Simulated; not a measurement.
# Ho2, PBE: a self-consistent calculation at fixed positions

Program: an electronic-structure code (development build), plane waves with its own PAW datasets. The cell is a known structure type with other elements put in, at an estimated volume. It was generated, and needn't be a real material.

## Input

Lengths are in Å, energies in eV and positions fractional. Keys for the starting density, mixing and convergence are left out.

```yaml
crystal:
  lattice:
    - [3.472697, 0.0, 0.0]
    - [-1.736349, 3.007446, 0.0]
    - [0.0, 0.0, 25.174896]
  atoms:
    - { symbol: Ho, position: [0.33333, 0.66667, 0.25] }
    - { symbol: Ho, position: [0.66666, 0.33333, 0.75] }
kpoints:
  mp_grid: { grid: [6, 6, 1], shift: [0.0, 0.0, 0.0] }
magnetization:
  spin_polarized: false
scf:
  occupations: { method: fermi_dirac }
  lower_state_search: "off"
hamiltonian:
  pseudopotentials: { kind: paw }
  xc: pbe
basis:
  ecutwfc: 420
```

## Result

- Free energy: -22632.0419 eV per cell, -11316.0209 eV per atom (its zero depends on the PAW datasets)
- Energy extrapolated to zero smearing: -22631.3396 eV per cell
- Valence electrons: 42
- k-points at the start of the run: 7
- Spin: not polarised

Electrons near each atom are the smooth valence density's integral over a sphere (radii in Å: Ho 1.40). The spheres may overlap, only waves up to 11 Å⁻¹ are summed, and the values aren't ionic charges.

| Atom | Electrons |
|---|---|
| Ho 1 | 18.95 |
| Ho 2 | 18.95 |

Long-wave Fourier components of the smooth valence density, as its integral over the cell times exp(-iG·r), in electrons:

| h k l | d, Å | Re | Im |
|---|---|---|---|
| 0 0 2 | 12.587 | -40.7 | 0.00 |
| 0 0 4 | 6.294 | 37.3 | 0.00 |
| 0 0 6 | 4.196 | -33.1 | 0.00 |
| 0 0 8 | 3.147 | 28.7 | 0.00 |
| 1 0 0 | 3.007 | -13.5 | 0.00 |
| 0 1 0 | 3.007 | -13.5 | 0.00 |
| 1 -1 0 | 3.007 | -13.5 | 0.00 |
| 1 0 1 | 2.986 | -23.3 | 0.00 |
| 1 0 -1 | 2.986 | 23.3 | 0.00 |
| 0 1 1 | 2.986 | 23.3 | 0.00 |
| 0 1 -1 | 2.986 | -23.3 | 0.00 |
| 1 -1 1 | 2.986 | 23.3 | 0.00 |
| 1 -1 -1 | 2.986 | -23.3 | 0.00 |
| 1 0 2 | 2.925 | 13.3 | 0.00 |

This state isn't known to be the ground state.
